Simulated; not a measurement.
# Cu2Be4, PBE: a self-consistent calculation at fixed positions

Program: an electronic-structure code (development build), plane waves with its own PAW datasets. The cell is a known structure type with other elements put in, then strained and with its atoms displaced. It was generated, and needn't be a real material.

## Input

Lengths are in Å, energies in eV and positions fractional. Keys for the starting density, mixing and convergence are left out.

```yaml
crystal:
  lattice:
    - [0.07995, 2.835103, 3.061674]
    - [2.875071, -0.003671, 3.145294]
    - [2.855985, 2.899638, 0.015415]
  atoms:
    - { symbol: Cu, position: [0.990533, 0.022753, 0.985792] }
    - { symbol: Cu, position: [0.207049, 0.252556, 0.255802] }
    - { symbol: Be, position: [0.622258, 0.64611, 0.618885] }
    - { symbol: Be, position: [0.108331, 0.655658, 0.640504] }
    - { symbol: Be, position: [0.624386, 0.618734, 0.118896] }
    - { symbol: Be, position: [0.653953, 0.120012, 0.627999] }
kpoints:
  mp_grid: { grid: [6, 5, 5], shift: [0.5, 0.0, 0.5] }
magnetization:
  spin_polarized: false
scf:
  occupations: { method: methfessel_paxton, width: 0.038 }
  lower_state_search: "off"
hamiltonian:
  pseudopotentials: { kind: paw }
  xc: pbe
basis:
  ecutwfc: 420
```

## Result

- Free energy: -13621.4916 eV per cell, -2270.2486 eV per atom (its zero depends on the PAW datasets)
- Energy extrapolated to zero smearing: -13621.4915 eV per cell
- Valence electrons: 46
- k-points at the start of the run: 75
- Spin: not polarised

Electrons near each atom are the smooth valence density's integral over a sphere (radii in Å: Cu 1.40, Be 1.31). The spheres may overlap, only waves up to 11 Å⁻¹ are summed, and the values aren't ionic charges.

| Atom | Electrons |
|---|---|
| Cu 1 | 19.09 |
| Cu 2 | 19.07 |
| Be 3 | 2.64 |
| Be 4 | 2.73 |
| Be 5 | 2.67 |
| Be 6 | 2.69 |

Long-wave Fourier components of the smooth valence density, as the integral over the cell of the density times exp(-iG·r), in electrons:

| h k l | d, Å | Re | Im |
|---|---|---|---|
| 1 1 1 | 3.412 | 10.7 | 14.0 |
| 0 1 0 | 3.411 | 13.9 | -16.1 |
| 0 0 1 | 3.388 | 13.6 | -12.6 |
| 1 0 0 | 3.288 | 18.2 | -12.4 |
| 1 1 0 | 3.094 | 0.55 | -4.95 |
| 1 0 1 | 2.868 | 0.09 | -1.17 |
| 0 1 1 | 2.824 | -0.32 | 0.01 |
| 0 1 -1 | 2.128 | 23.5 | -2.56 |
| 1 2 1 | 2.122 | 23.4 | 0.74 |
| 2 1 1 | 2.079 | 22.0 | 6.18 |
| 1 0 -1 | 2.051 | 22.6 | 3.08 |
| 1 1 2 | 2.035 | 22.8 | 3.09 |
| 1 -1 0 | 1.990 | 21.9 | 5.45 |
| 1 2 0 | 1.862 | 7.84 | 7.96 |

This state isn't known to be the ground state.
